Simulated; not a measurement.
# ReTmO6Ba2, LDA: a self-consistent calculation at fixed positions

Program: an electronic-structure code (development build), plane waves with its own PAW datasets. The cell is strained, with displaced atoms. It was generated, and needn't be a real material.

## Input

Lengths are in Å, energies in eV and positions fractional. Keys for the starting density, mixing and convergence are left out.

```yaml
crystal:
  lattice:
    - [0.010358, 4.231545, 4.296888]
    - [4.280493, 0.021763, 4.285484]
    - [4.29591, 4.235558, 0.006345]
  atoms:
    - { symbol: Re, position: [0.989452, 0.997959, 0.96701] }
    - { symbol: Tm, position: [0.489903, 0.512396, 0.505022] }
    - { symbol: O, position: [0.771215, 0.244328, 0.222526] }
    - { symbol: O, position: [0.273919, 0.737654, 0.265015] }
    - { symbol: O, position: [0.233708, 0.765207, 0.75484] }
    - { symbol: O, position: [0.766806, 0.23052, 0.757799] }
    - { symbol: O, position: [0.276781, 0.239015, 0.737799] }
    - { symbol: O, position: [0.754679, 0.731789, 0.267372] }
    - { symbol: Ba, position: [0.271793, 0.224265, 0.240964] }
    - { symbol: Ba, position: [0.749148, 0.75961, 0.727157] }
kpoints:
  mp_grid: { grid: [4, 4, 4], shift: [0.0, 0.5, 0.0] }
magnetization:
  spin_polarized: false
scf:
  occupations: { method: fermi_dirac }
  lower_state_search: "off"
hamiltonian:
  pseudopotentials: { kind: paw }
  xc: lda
basis:
  ecutwfc: 420
```

## Result

- Free energy: -38189.1317 eV per cell, -3818.9132 eV per atom (its zero depends on the PAW datasets)
- Energy extrapolated to zero smearing: -38188.9271 eV per cell
- Valence electrons: 94
- k-points at the start of the run: 32
- Spin: not polarised

Electrons near each atom are the smooth valence density's integral over a sphere (radii in Å: Re 1.40, Tm 1.40, O 0.95, Ba 1.40). The spheres may overlap, only waves up to 11 Å⁻¹ are summed, and the values aren't ionic charges.

| Atom | Electrons |
|---|---|
| Re 1 | 13.87 |
| Tm 2 | 21.63 |
| O 3 | 5.54 |
| O 4 | 5.63 |
| O 5 | 5.69 |
| O 6 | 5.72 |
| O 7 | 5.58 |
| O 8 | 5.60 |
| Ba 9 | 7.33 |
| Ba 10 | 7.34 |

Long-wave Fourier components of the smooth valence density, as its integral over the cell times exp(-iG·r), in electrons:

| h k l | d, Å | Re | Im |
|---|---|---|---|
| 1 1 1 | 4.939 | -8.55 | 3.99 |
| 0 0 1 | 4.929 | -8.89 | 2.85 |
| 1 0 0 | 4.923 | -8.56 | -0.39 |
| 0 1 0 | 4.905 | -5.77 | 1.72 |
| 1 1 0 | 4.288 | 28.5 | 0.04 |
| 0 1 1 | 4.283 | 28.5 | -0.75 |
| 1 0 1 | 4.223 | 28.4 | 4.54 |
| 1 0 -1 | 3.032 | 22.0 | 0.23 |
| 1 2 1 | 3.029 | 21.3 | 0.77 |
| 1 1 2 | 3.016 | 20.9 | 4.18 |
| 2 1 1 | 3.015 | 21.5 | 6.44 |
| 0 1 -1 | 3.002 | 21.6 | -6.05 |
| 1 -1 0 | 2.998 | 21.5 | 2.08 |
| 2 2 1 | 2.585 | -8.00 | 3.45 |

This state isn't known to be the ground state.
